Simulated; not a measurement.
# Si4Ce4, r2SCAN: a self-consistent calculation at fixed positions

Program: an electronic-structure code (development build), plane waves with its own PAW datasets. The cell is strained, with displaced atoms. It was generated, and needn't be a real material.

## Input

Lengths are in Å, energies in eV and positions fractional. Keys for the starting density, mixing and convergence are left out.

```yaml
crystal:
  lattice:
    - [8.105001, -0.007678, 0.003691]
    - [-0.003659, 3.873392, 0.003773]
    - [0.002647, 0.005678, 5.817929]
  atoms:
    - { symbol: Si, position: [0.028899, 0.294013, 0.643294] }
    - { symbol: Si, position: [0.48136, 0.73993, 0.119297] }
    - { symbol: Si, position: [0.513437, 0.270594, 0.821769] }
    - { symbol: Si, position: [0.985075, 0.73187, 0.364332] }
    - { symbol: Ce, position: [0.172596, 0.278357, 0.157887], spin: 1.0 }
    - { symbol: Ce, position: [0.276999, 0.747607, 0.60793], spin: 1.0 }
    - { symbol: Ce, position: [0.669617, 0.248159, 0.368585], spin: 1.0 }
    - { symbol: Ce, position: [0.80094, 0.736905, 0.883368], spin: 1.0 }
kpoints:
  mp_grid: { grid: [3, 5, 3], shift: [0.5, 0.0, 0.0] }
magnetization:
  spin_polarized: true
scf:
  occupations: { method: methfessel_paxton, width: 0.0229 }
hamiltonian:
  pseudopotentials: { kind: paw }
  xc: r2scan
basis:
  ecutwfc: 500
```

## Result

- Free energy: -28919.1725 eV per cell, -3614.8966 eV per atom (its zero depends on the PAW datasets)
- Energy extrapolated to zero smearing: -28919.1726 eV per cell
- Valence electrons: 64
- k-points at the start of the run: 23
- Spin: collinear
- Total spin moment of the cell: about 4.9 μB

Electrons near each atom are the smooth valence density's integral over a sphere (radii in Å: Si 1.40, Ce 1.40). The spheres may overlap, only waves up to 11 Å⁻¹ are summed, and the values aren't ionic charges. The spin moments are the program's own, from other spheres that don't overlap.

| Atom | Electrons | Spin moment, μB |
|---|---|---|
| Si 1 | 3.58 | 0.00 |
| Si 2 | 3.44 | 0.01 |
| Si 3 | 3.38 | -0.01 |
| Si 4 | 3.64 | 0.00 |
| Ce 5 | 9.48 | 0.89 |
| Ce 6 | 9.50 | 0.69 |
| Ce 7 | 9.41 | 0.95 |
| Ce 8 | 9.40 | 0.93 |

Long-wave Fourier components of the smooth valence density, as its integral over the cell times exp(-iG·r), in electrons:

| h k l | d, Å | Re | Im |
|---|---|---|---|
| 1 0 0 | 8.105 | 1.33 | -0.90 |
| 0 0 1 | 5.818 | -1.88 | -1.77 |
| 1 0 1 | 4.728 | 0.72 | 3.23 |
| 1 0 -1 | 4.724 | 2.27 | 3.16 |
| 2 0 0 | 4.053 | -11.5 | -5.46 |
| 0 1 0 | 3.873 | -2.95 | 0.18 |
| 1 -1 0 | 3.497 | -1.15 | -0.38 |
| 1 1 0 | 3.492 | -0.84 | 1.72 |
| 2 0 1 | 3.327 | -8.39 | 0.81 |
| 2 0 -1 | 3.324 | 10.2 | 3.12 |
| 0 1 1 | 3.227 | -10.9 | 1.02 |
| 0 1 -1 | 3.221 | 9.72 | 0.80 |
| 1 -1 -1 | 2.999 | 9.83 | 1.43 |
| 1 1 1 | 2.997 | -11.0 | -0.95 |

This state isn't known to be the ground state. An open f shell has many self-consistent states, and a run often ends in a higher one.
